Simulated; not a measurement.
# Al2HgSe4, a composed functional: a self-consistent calculation at fixed positions

Program: an electronic-structure code (development build), plane waves with its own PAW datasets. The cell is strained, with displaced atoms. It was generated, and needn't be a real material.

## Input

Lengths are in Å, energies in eV and positions fractional. Keys for the starting density, mixing and convergence are left out.

```yaml
crystal:
  lattice:
    - [-0.029884, 5.521609, -0.091528]
    - [5.581235, -0.029884, 0.03687]
    - [2.740989, 2.83197, -5.322481]
  atoms:
    - { symbol: Al, position: [0.751305, 0.246034, 0.499723] }
    - { symbol: Hg, position: [0.018447, 0.981447, 0.987864] }
    - { symbol: Se, position: [0.400629, 0.431659, 0.708826] }
    - { symbol: Se, position: [0.60593, 0.133171, 0.263762] }
    - { symbol: Se, position: [0.869262, 0.878542, 0.713292] }
    - { symbol: Se, position: [0.146485, 0.630066, 0.251911] }
    - { symbol: Al, position: [0.496757, 0.499308, 0.004177] }
kpoints:
  mp_grid: { grid: [2, 2, 2], shift: [0, 0, 0] }
magnetization:
  spin_polarized: false
scf:
  occupations: { method: fermi_dirac }
hamiltonian:
  pseudopotentials: { kind: paw }
  xc: { exchange: pbesol, correlation: pbesol, exx: { coeff: 0.091 } }
basis:
  ecutwfc: 420
```

## Result

The hybrid ran on the mesh above. Its free energy and density were then corrected to a 4×4×4 mesh, by adding the change that a PBEsol run showed between the two meshes.

- Free energy: -36456.9483 eV per cell, -5208.1355 eV per atom (its zero depends on the PAW datasets)
- Valence electrons: 90
- k-points at the start of the run: 8
- Spin: not polarised

Electrons near each atom are the smooth valence density's integral over a sphere (radii in Å: Al 1.40, Hg 1.40, Se 1.40). The spheres may overlap, only waves up to 11 Å⁻¹ are summed, and the values aren't ionic charges.

| Atom | Electrons |
|---|---|
| Al 1 | 2.46 |
| Hg 2 | 18.78 |
| Se 3 | 15.17 |
| Se 4 | 15.22 |
| Se 5 | 15.28 |
| Se 6 | 15.32 |
| Al 7 | 2.43 |

Long-wave Fourier components of the smooth valence density, as its integral over the cell times exp(-iG·r), in electrons:

| h k l | d, Å | Re | Im |
|---|---|---|---|
| 0 0 1 | 5.293 | 8.69 | 0.48 |
| 0 1 0 | 4.963 | 12.1 | 3.98 |
| 1 0 1 | 4.961 | 12.0 | -2.23 |
| 0 1 1 | 4.911 | 11.0 | 2.57 |
| 1 0 0 | 4.830 | 10.5 | -0.88 |
| 1 -1 0 | 3.945 | 14.4 | -1.06 |
| 1 1 1 | 3.904 | 15.3 | -1.18 |
| 1 -1 1 | 3.213 | 6.34 | 41.9 |
| 1 1 2 | 3.163 | 15.9 | -41.6 |
| 1 1 0 | 3.121 | 20.5 | 43.1 |
| 1 -1 -1 | 3.115 | 12.5 | -48.0 |
| 1 0 2 | 3.018 | 14.5 | 0.97 |
| 0 1 -1 | 3.000 | 15.2 | 2.60 |
| 0 1 2 | 2.965 | 15.6 | 2.70 |

This state isn't known to be the ground state.
